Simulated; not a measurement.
# VAg2I4, r2SCAN: a self-consistent calculation at fixed positions

Program: an electronic-structure code (development build), plane waves with its own PAW datasets. The cell is a known structure type with other elements put in, then strained and with its atoms displaced. It was generated, and needn't be a real material.

## Input

Lengths are in Å, energies in eV and positions fractional. Keys for the starting density, mixing and convergence are left out.

```yaml
crystal:
  lattice:
    - [-0.151895, 6.009772, -0.046213]
    - [6.147385, -0.151895, 0.130672]
    - [2.867084, 2.975148, -6.038479]
  atoms:
    - { symbol: V, position: [0.002994, 0.026532, 0.99485] }
    - { symbol: Ag, position: [0.476558, 0.453112, 0.995042] }
    - { symbol: I, position: [0.367052, 0.363889, 0.74811] }
    - { symbol: I, position: [0.654806, 0.112053, 0.242152] }
    - { symbol: I, position: [0.90959, 0.878585, 0.725] }
    - { symbol: I, position: [0.105327, 0.627493, 0.26785] }
    - { symbol: Ag, position: [0.765534, 0.244669, 0.487439] }
kpoints:
  mp_grid: { grid: [4, 3, 3], shift: [0.5, 0.5, 0.5] }
magnetization:
  spin_polarized: false
scf:
  occupations: { method: cold, width: 0.0542 }
  lower_state_search: "off"
hamiltonian:
  pseudopotentials: { kind: paw }
  xc: r2scan
basis:
  ecutwfc: 500
```

## Result

- Free energy: -48236.1940 eV per cell, -6890.8849 eV per atom (its zero depends on the PAW datasets)
- Energy extrapolated to zero smearing: -48236.1932 eV per cell
- Valence electrons: 119
- k-points at the start of the run: 18
- Spin: not polarised

Electrons near each atom are the smooth valence density's integral over a sphere (radii in Å: V 1.40, Ag 1.40, I 1.40). The spheres may overlap, only waves up to 11 Å⁻¹ are summed, and the values aren't ionic charges.

| Atom | Electrons |
|---|---|
| V 1 | 12.26 |
| Ag 2 | 18.20 |
| I 3 | 15.36 |
| I 4 | 15.31 |
| I 5 | 15.15 |
| I 6 | 15.19 |
| Ag 7 | 18.30 |

Long-wave Fourier components of the smooth valence density, as its integral over the cell times exp(-iG·r), in electrons:

| h k l | d, Å | Re | Im |
|---|---|---|---|
| 0 0 1 | 6.076 | 8.04 | -0.51 |
| 0 1 0 | 5.574 | -2.47 | -23.1 |
| 1 0 1 | 5.412 | -2.94 | -19.6 |
| 0 1 1 | 5.388 | -4.44 | 6.48 |
| 1 0 0 | 5.354 | 1.99 | 13.9 |
| 1 -1 0 | 4.402 | 10.4 | 0.17 |
| 1 1 1 | 4.189 | 8.33 | 3.78 |
| 1 -1 1 | 3.635 | 40.4 | 45.9 |
| 1 -1 -1 | 3.498 | 31.5 | -48.3 |
| 1 1 0 | 3.481 | 36.7 | 48.2 |
| 0 1 -1 | 3.448 | -5.24 | 6.03 |
| 1 1 2 | 3.418 | 35.8 | -37.8 |
| 1 0 2 | 3.380 | -4.90 | 11.0 |
| 1 0 -1 | 3.337 | -14.3 | -14.3 |

This state isn't known to be the ground state.
